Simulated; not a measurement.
# SnCeAu, PBE: a self-consistent calculation at fixed positions

Program: an electronic-structure code (development build), plane waves with its own PAW datasets. The cell is a known structure type with other elements put in, then strained and with its atoms displaced. It was generated, and needn't be a real material.

## Input

Lengths are in Å, energies in eV and positions fractional. Keys for the starting density, mixing and convergence are left out.

```yaml
crystal:
  lattice:
    - [-0.01403, 3.456232, 3.454152]
    - [3.405764, 0.019457, 3.420665]
    - [3.404798, 3.421778, 0.020423]
  atoms:
    - { symbol: Sn, position: [0.005164, 0.008734, 0.011425] }
    - { symbol: Ce, position: [0.480142, 0.525128, 0.538433] }
    - { symbol: Au, position: [0.160583, 0.311603, 0.245117] }
kpoints:
  mp_grid: { grid: [5, 5, 5], shift: [0.0, 0.5, 0.5] }
magnetization:
  spin_polarized: false
scf:
  occupations: { method: fermi_dirac }
  lower_state_search: "off"
hamiltonian:
  pseudopotentials: { kind: paw }
  xc: pbe
basis:
  ecutwfc: 420
```

## Result

- Free energy: -25750.8743 eV per cell, -8583.6248 eV per atom (its zero depends on the PAW datasets)
- Energy extrapolated to zero smearing: -25750.7433 eV per cell
- Valence electrons: 45
- k-points at the start of the run: 63
- Spin: not polarised

Electrons near each atom are the smooth valence density's integral over a sphere (radii in Å: Sn 1.40, Ce 1.40, Au 1.40). The spheres may overlap, only waves up to 11 Å⁻¹ are summed, and the values aren't ionic charges.

| Atom | Electrons |
|---|---|
| Sn 1 | 12.32 |
| Ce 2 | 9.39 |
| Au 3 | 18.04 |

Long-wave Fourier components of the smooth valence density, as the integral over the cell of the density times exp(-iG·r), in electrons:

| h k l | d, Å | Re | Im |
|---|---|---|---|
| 1 0 0 | 3.984 | 11.0 | -13.2 |
| 1 1 1 | 3.962 | 0.56 | 14.2 |
| 0 1 0 | 3.932 | -1.93 | -12.7 |
| 0 0 1 | 3.931 | 3.98 | -13.3 |
| 1 0 1 | 3.429 | 3.79 | -8.85 |
| 1 1 0 | 3.427 | 1.79 | -3.24 |
| 0 1 1 | 3.412 | 1.90 | 1.23 |
| 2 1 1 | 2.443 | 16.2 | 4.83 |
| 1 -1 0 | 2.424 | 14.7 | 8.53 |
| 1 0 -1 | 2.422 | 17.2 | 6.00 |
| 1 1 2 | 2.413 | 17.9 | -0.74 |
| 1 2 1 | 2.413 | 18.2 | -4.29 |
| 0 1 -1 | 2.405 | 17.8 | -3.41 |
| 2 0 1 | 2.079 | -3.26 | 2.14 |

This state isn't known to be the ground state. Spin polarisation was switched off, and a magnetic state may lie much lower.
